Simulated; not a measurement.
# LaCH3F2, a composed functional: a self-consistent calculation at fixed positions

Program: an electronic-structure code (development build), plane waves with its own PAW datasets. The system is an isolated atom, molecule or cluster in a periodic box.

## Input

Lengths are in Å, energies in eV and positions fractional. Keys for the starting density, mixing and convergence are left out.

```yaml
crystal:
  lattice:
    - [14.780382, 0.0, 0.0]
    - [0.0, 13.335527, 0.0]
    - [0.0, 0.0, 14.984017]
  atoms:
    - { symbol: La, position: [0.485165603, 0.473996416, 0.426529115] }
    - { symbol: C, position: [0.440529388, 0.45790597, 0.605640028] }
    - { symbol: H, position: [0.444177904, 0.531203398, 0.636204413] }
    - { symbol: H, position: [0.376316259, 0.425237785, 0.616077294] }
    - { symbol: H, position: [0.491683281, 0.407765166, 0.637095756] }
    - { symbol: F, position: [0.632095897, 0.568417716, 0.415346261] }
    - { symbol: F, position: [0.367904103, 0.592234834, 0.362904244] }
kpoints:
  mp_grid: { grid: [1, 1, 1], shift: [0.0, 0.0, 0.0] }
magnetization:
  spin_polarized: false
scf:
  occupations: { method: gaussian, width: 0.0474 }
  lower_state_search: "off"
hamiltonian:
  pseudopotentials: { kind: paw }
  xc:
    exchange: { pbe: { weight: 1.0, kappa: 1.261, mu: 0.132 } }
    correlation: lyp
basis:
  ecutwfc: 420
```

## Result

- Free energy: -8054.8754 eV per cell, -1150.6965 eV per atom (its zero depends on the PAW datasets)
- Energy extrapolated to zero smearing: -8054.8754 eV per cell
- Valence electrons: 32
- k-points at the start of the run: 1
- Spin: not polarised

Electrons near each atom are the smooth valence density's integral over a sphere (radii in Å: La 1.40, C 1.06, H 0.66, F 0.96). The spheres may overlap, only waves up to 11 Å⁻¹ are summed, and the values aren't ionic charges.

| Atom | Electrons |
|---|---|
| La 1 | 8.00 |
| C 2 | 4.34 |
| H 3 | 0.87 |
| H 4 | 0.91 |
| H 5 | 0.84 |
| F 6 | 6.57 |
| F 7 | 6.57 |

Long-wave Fourier components of the smooth valence density, as its integral over the cell times exp(-iG·r), in electrons:

| h k l | d, Å | Re | Im |
|---|---|---|---|
| 0 0 1 | 14.984 | -24.9 | -8.81 |
| 1 0 0 | 14.780 | -25.8 | -3.47 |
| 0 1 0 | 13.335 | -28.7 | 3.83 |
| 1 0 1 | 10.523 | 20.1 | 7.53 |
| 1 0 -1 | 10.523 | 20.3 | -4.43 |
| 0 1 1 | 9.962 | 27.7 | 5.01 |
| 0 1 -1 | 9.962 | 17.3 | -10.2 |
| 1 1 0 | 9.901 | 23.2 | 1.11 |
| 1 -1 0 | 9.901 | 23.3 | 4.54 |
| 1 1 1 | 8.261 | -21.5 | -6.82 |
| 1 1 -1 | 8.261 | -13.9 | 6.47 |
| 1 -1 1 | 8.261 | -15.7 | -6.03 |
| 1 -1 -1 | 8.261 | -22.3 | 1.49 |
| 0 0 2 | 7.492 | 8.28 | 13.3 |

This state isn't known to be the ground state.
